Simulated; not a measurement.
# K2Au2S2, a composed functional: a self-consistent calculation at fixed positions

Program: an electronic-structure code (development build), plane waves with its own PAW datasets. The cell is a known structure type with other elements put in, at an estimated volume, with no exact symmetry. It was generated, and needn't be a real material.

## Input

Lengths are in Å, energies in eV and positions fractional. Keys for the starting density, mixing and convergence are left out.

```yaml
crystal:
  lattice:
    - [3.08527235, 3.84056207, 0.08319306]
    - [3.03016267, -3.79630584, 0.02437008]
    - [-0.11124849, -0.04885694, -6.47988616]
  atoms:
    - { symbol: K, position: [0.36473, 0.649231, 0.754974] }
    - { symbol: K, position: [0.636747, 0.424559, 0.245136] }
    - { symbol: Au, position: [0.991056, 0.961556, 0.995331] }
    - { symbol: Au, position: [0.024909, 0.013977, 0.502294] }
    - { symbol: S, position: [0.821221, 0.206956, 0.751306] }
    - { symbol: S, position: [0.216349, 0.808904, 0.258062] }
kpoints:
  mp_grid: { grid: [4, 4, 3], shift: [0.0, 0.5, 0.0] }
magnetization:
  spin_polarized: false
scf:
  occupations: { method: fermi_dirac }
  lower_state_search: "off"
hamiltonian:
  pseudopotentials: { kind: paw }
  xc: { exchange: pbe, correlation: vwn5 }
basis:
  ecutwfc: 420
```

## Result

- Free energy: -31445.6506 eV per cell, -5240.9418 eV per atom (its zero depends on the PAW datasets)
- Energy extrapolated to zero smearing: -31445.6506 eV per cell
- Valence electrons: 68
- k-points at the start of the run: 24
- Spin: not polarised

Electrons near each atom are the smooth valence density's integral over a sphere (radii in Å: K 1.40, Au 1.40, S 1.32). The spheres may overlap, only waves up to 11 Å⁻¹ are summed, and the values aren't ionic charges.

| Atom | Electrons |
|---|---|
| K 1 | 7.89 |
| K 2 | 7.87 |
| Au 3 | 18.15 |
| Au 4 | 18.16 |
| S 5 | 5.68 |
| S 6 | 5.73 |

Long-wave Fourier components of the smooth valence density, as the integral over the cell of the density times exp(-iG·r), in electrons:

| h k l | d, Å | Re | Im |
|---|---|---|---|
| 0 0 1 | 6.476 | 0.24 | 0.75 |
| 1 0 0 | 4.805 | 24.8 | -1.86 |
| 0 1 0 | 4.739 | 23.2 | 4.60 |
| 1 0 -1 | 3.928 | -2.27 | 1.82 |
| 0 1 -1 | 3.857 | -0.01 | 2.41 |
| 1 -1 0 | 3.818 | 21.7 | -3.10 |
| 1 0 1 | 3.793 | 2.10 | 4.57 |
| 0 1 1 | 3.793 | -1.44 | 6.49 |
| 1 -1 -1 | 3.311 | 14.2 | 0.31 |
| 1 -1 1 | 3.268 | -14.2 | -3.03 |
| 0 0 2 | 3.238 | 7.98 | 0.76 |
| 1 1 0 | 3.056 | 37.9 | -2.62 |
| 1 1 -1 | 2.801 | 1.39 | 5.00 |
| 1 0 -2 | 2.732 | 25.5 | -1.34 |

This state isn't known to be the ground state.
